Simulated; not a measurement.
# Ba2Ni2F8, r2SCAN: a self-consistent calculation at fixed positions

Program: an electronic-structure code (development build), plane waves with its own PAW datasets. The cell is a known structure type with other elements put in, at an estimated volume. It was generated, and needn't be a real material.

## Input

Lengths are in Å, energies in eV and positions fractional. Keys for the starting density, mixing and convergence are left out.

```yaml
crystal:
  lattice:
    - [4.17537469, 0.0, 0.0]
    - [2.08768735, -7.23731855, 0.0]
    - [0.0, 0.0, -5.80879167]
  atoms:
    - { symbol: Ba, position: [0.85259, 0.29482, 0.537] }
    - { symbol: Ba, position: [0.14741, 0.70518, 0.037] }
    - { symbol: Ni, position: [0.41304, 0.17392, 0.0] }
    - { symbol: Ni, position: [0.58696, 0.82608, 0.5] }
    - { symbol: F, position: [0.3022, 0.3956, 0.7996] }
    - { symbol: F, position: [0.6978, 0.6044, 0.2996] }
    - { symbol: F, position: [0.3336, 0.3328, 0.2708] }
    - { symbol: F, position: [0.6664, 0.6672, 0.7708] }
    - { symbol: F, position: [0.4712, 0.0576, 0.6744] }
    - { symbol: F, position: [0.5288, 0.9424, 0.1744] }
    - { symbol: F, position: [0.9193, 0.1614, 0.9915] }
    - { symbol: F, position: [0.0807, 0.8386, 0.4915] }
kpoints:
  mp_grid: { grid: [5, 3, 3], shift: [0.5, 0.0, 0.0] }
magnetization:
  spin_polarized: false
scf:
  occupations: { method: fermi_dirac }
  lower_state_search: "off"
hamiltonian:
  pseudopotentials: { kind: paw }
  xc: r2scan
basis:
  ecutwfc: 500
```

## Result

- Free energy: -30109.9449 eV per cell, -2509.1621 eV per atom (its zero depends on the PAW datasets)
- Energy extrapolated to zero smearing: -30109.8270 eV per cell
- Valence electrons: 112
- k-points at the start of the run: 16
- Spin: not polarised

Electrons near each atom are the smooth valence density's integral over a sphere (radii in Å: Ba 1.40, Ni 1.38, F 0.96). The spheres may overlap, only waves up to 11 Å⁻¹ are summed, and the values aren't ionic charges.

| Atom | Electrons |
|---|---|
| Ba 1 | 7.33 |
| Ba 2 | 7.33 |
| Ni 3 | 17.67 |
| Ni 4 | 17.67 |
| F 5 | 6.75 |
| F 6 | 6.75 |
| F 7 | 6.75 |
| F 8 | 6.75 |
| F 9 | 6.73 |
| F 10 | 6.73 |
| F 11 | 6.71 |
| F 12 | 6.71 |

Long-wave Fourier components of the smooth valence density, as its integral over the cell times exp(-iG·r), in electrons:

| h k l | d, Å | Re | Im |
|---|---|---|---|
| 0 1 0 | 7.237 | 13.4 | 0.00 |
| 0 1 1 | 4.530 | 3.63 | -26.2 |
| 0 1 -1 | 4.530 | -3.63 | -26.2 |
| 1 1 0 | 4.012 | -30.9 | 0.00 |
| 1 0 0 | 4.012 | -30.9 | 0.00 |
| 0 2 0 | 3.619 | -23.9 | 0.00 |
| 1 0 1 | 3.301 | 0.55 | -16.3 |
| 1 0 -1 | 3.301 | -0.55 | -16.3 |
| 1 1 1 | 3.301 | -0.55 | 16.3 |
| 1 1 -1 | 3.301 | 0.55 | 16.3 |
| 1 2 0 | 3.157 | 6.54 | 0.00 |
| 1 -1 0 | 3.157 | 6.54 | 0.00 |
| 0 2 1 | 3.071 | 5.54 | -30.6 |
| 0 2 -1 | 3.071 | -5.54 | -30.6 |

This state isn't known to be the ground state.
